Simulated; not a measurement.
# LaBAl2Ru2, PBEsol with spin-orbit coupling: a self-consistent calculation at fixed positions

Program: an electronic-structure code (development build), plane waves with its own PAW datasets. The cell matches entry 4315144 of the Crystallography Open Database, at 1.001 times its volume per atom.

## Input

Lengths are in Å, energies in eV and positions fractional. Keys for the starting density, mixing and convergence are left out.

```yaml
crystal:
  lattice:
    - [4.211296, 0.0, 0.0]
    - [0.0, 4.211296, 0.0]
    - [0.0, 0.0, 5.66237]
  atoms:
    - { symbol: La, position: [0.0, 0.0, 0.5] }
    - { symbol: B, position: [0.0, 0.0, 0.0] }
    - { symbol: Al, position: [0.5, 0.5, 0.2537] }
    - { symbol: Al, position: [0.5, 0.5, 0.7463] }
    - { symbol: Ru, position: [0.0, 0.5, 0.0], spin: 2, spin_axis: [0.0, 0.0, 1.0] }
    - { symbol: Ru, position: [0.5, 0.0, 0.0], spin: 2, spin_axis: [0.0, 0.0, 1.0] }
kpoints:
  mp_grid: { grid: [4, 4, 3], shift: [0.5, 0.5, 0.0] }
magnetization:
  noncollinear: true
  spin_orbit: true
scf:
  occupations: { method: fermi_dirac }
hamiltonian:
  pseudopotentials: { kind: paw_fr }
  xc: pbesol
basis:
  ecutwfc: 420
```

## Result

- Free energy: -19008.0793 eV per cell, -3168.0132 eV per atom (its zero depends on the PAW datasets)
- Energy extrapolated to zero smearing: -19008.0522 eV per cell
- Valence electrons: 52
- k-points at the start of the run: 6
- Spin: spinor wavefunctions, with every site's spin moment under 0.01 μB

Electrons near each atom are the smooth valence density's integral over a sphere (radii in Å: La 1.40, B 1.15, Al 1.40, Ru 1.40). The spheres may overlap, only waves up to 11 Å⁻¹ are summed, and the values aren't ionic charges.

| Atom | Electrons |
|---|---|
| La 1 | 8.22 |
| B 2 | 3.11 |
| Al 3 | 2.40 |
| Al 4 | 2.40 |
| Ru 5 | 15.47 |
| Ru 6 | 15.47 |

Long-wave Fourier components of the smooth valence density, as its integral over the cell times exp(-iG·r), in electrons:

| h k l | d, Å | Re | Im |
|---|---|---|---|
| 0 0 1 | 5.662 | 21.9 | 0.00 |
| 0 1 0 | 4.211 | 5.66 | 0.00 |
| 1 0 0 | 4.211 | 5.66 | 0.00 |
| 0 1 1 | 3.379 | -3.19 | 0.00 |
| 0 1 -1 | 3.379 | -3.19 | 0.00 |
| 1 0 1 | 3.379 | -3.19 | 0.00 |
| 1 0 -1 | 3.379 | -3.19 | 0.00 |
| 1 1 0 | 2.978 | -12.9 | 0.00 |
| 1 -1 0 | 2.978 | -12.9 | 0.00 |
| 0 0 2 | 2.831 | 22.1 | 0.00 |
| 1 1 1 | 2.636 | -18.9 | 0.00 |
| 1 1 -1 | 2.636 | -18.9 | 0.00 |
| 1 -1 1 | 2.636 | -18.9 | 0.00 |
| 1 -1 -1 | 2.636 | -18.9 | 0.00 |

This state isn't known to be the ground state.
